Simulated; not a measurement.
# Sr2Ag2As2, r2SCAN: a self-consistent calculation at fixed positions

Program: an electronic-structure code (development build), plane waves with its own PAW datasets. The cell is strained, with displaced atoms. It was generated, and needn't be a real material.

## Input

Lengths are in Å, energies in eV and positions fractional. Keys for the starting density, mixing and convergence are left out.

```yaml
crystal:
  lattice:
    - [4.51066, -0.034192, -0.012712]
    - [-2.284941, 3.980969, -0.018255]
    - [-0.023271, -0.052024, 8.454061]
  atoms:
    - { symbol: Sr, position: [0.066391, 0.96332, 0.995571] }
    - { symbol: Sr, position: [0.957284, 0.961277, 0.498171] }
    - { symbol: Ag, position: [0.370269, 0.689343, 0.757758] }
    - { symbol: Ag, position: [0.70886, 0.382116, 0.250097] }
    - { symbol: As, position: [0.316963, 0.656227, 0.229951] }
    - { symbol: As, position: [0.68739, 0.37396, 0.731021] }
kpoints:
  mp_grid: { grid: [5, 5, 2], shift: [0.0, 0.5, 0.5] }
magnetization:
  spin_polarized: false
scf:
  occupations: { method: fermi_dirac, width: 0.0119 }
  lower_state_search: "off"
hamiltonian:
  pseudopotentials: { kind: paw }
  xc: r2scan
basis:
  ecutwfc: 500
```

## Result

- Free energy: -32052.1966 eV per cell, -5342.0328 eV per atom (its zero depends on the PAW datasets)
- Energy extrapolated to zero smearing: -32052.1966 eV per cell
- Valence electrons: 88
- k-points at the start of the run: 25
- Spin: not polarised

Electrons near each atom are the smooth valence density's integral over a sphere (radii in Å: Sr 1.40, Ag 1.40, As 1.40). The spheres may overlap, only waves up to 11 Å⁻¹ are summed, and the values aren't ionic charges.

| Atom | Electrons |
|---|---|
| Sr 1 | 8.04 |
| Sr 2 | 8.01 |
| Ag 3 | 18.18 |
| Ag 4 | 18.22 |
| As 5 | 14.22 |
| As 6 | 14.17 |

Long-wave Fourier components of the smooth valence density, as the integral over the cell of the density times exp(-iG·r), in electrons:

| h k l | d, Å | Re | Im |
|---|---|---|---|
| 0 0 1 | 8.454 | 0.96 | 0.13 |
| 0 0 2 | 4.227 | -41.4 | -3.90 |
| 0 1 0 | 3.963 | -19.7 | 8.08 |
| 1 -1 0 | 3.946 | -13.2 | -4.09 |
| 1 0 0 | 3.895 | -12.0 | 2.82 |
| 0 1 -1 | 3.606 | 5.35 | -0.90 |
| 1 -1 1 | 3.577 | -7.08 | 1.87 |
| 1 -1 -1 | 3.574 | 3.79 | -2.69 |
| 0 1 1 | 3.571 | -5.45 | 6.33 |
| 1 0 -1 | 3.552 | -4.24 | -1.07 |
| 1 0 1 | 3.523 | 2.63 | -12.4 |
| 0 1 -2 | 2.909 | 35.1 | -5.05 |
| 1 -1 2 | 2.886 | 26.5 | 0.02 |
| 1 -1 -2 | 2.883 | 28.5 | -4.01 |

This state isn't known to be the ground state.
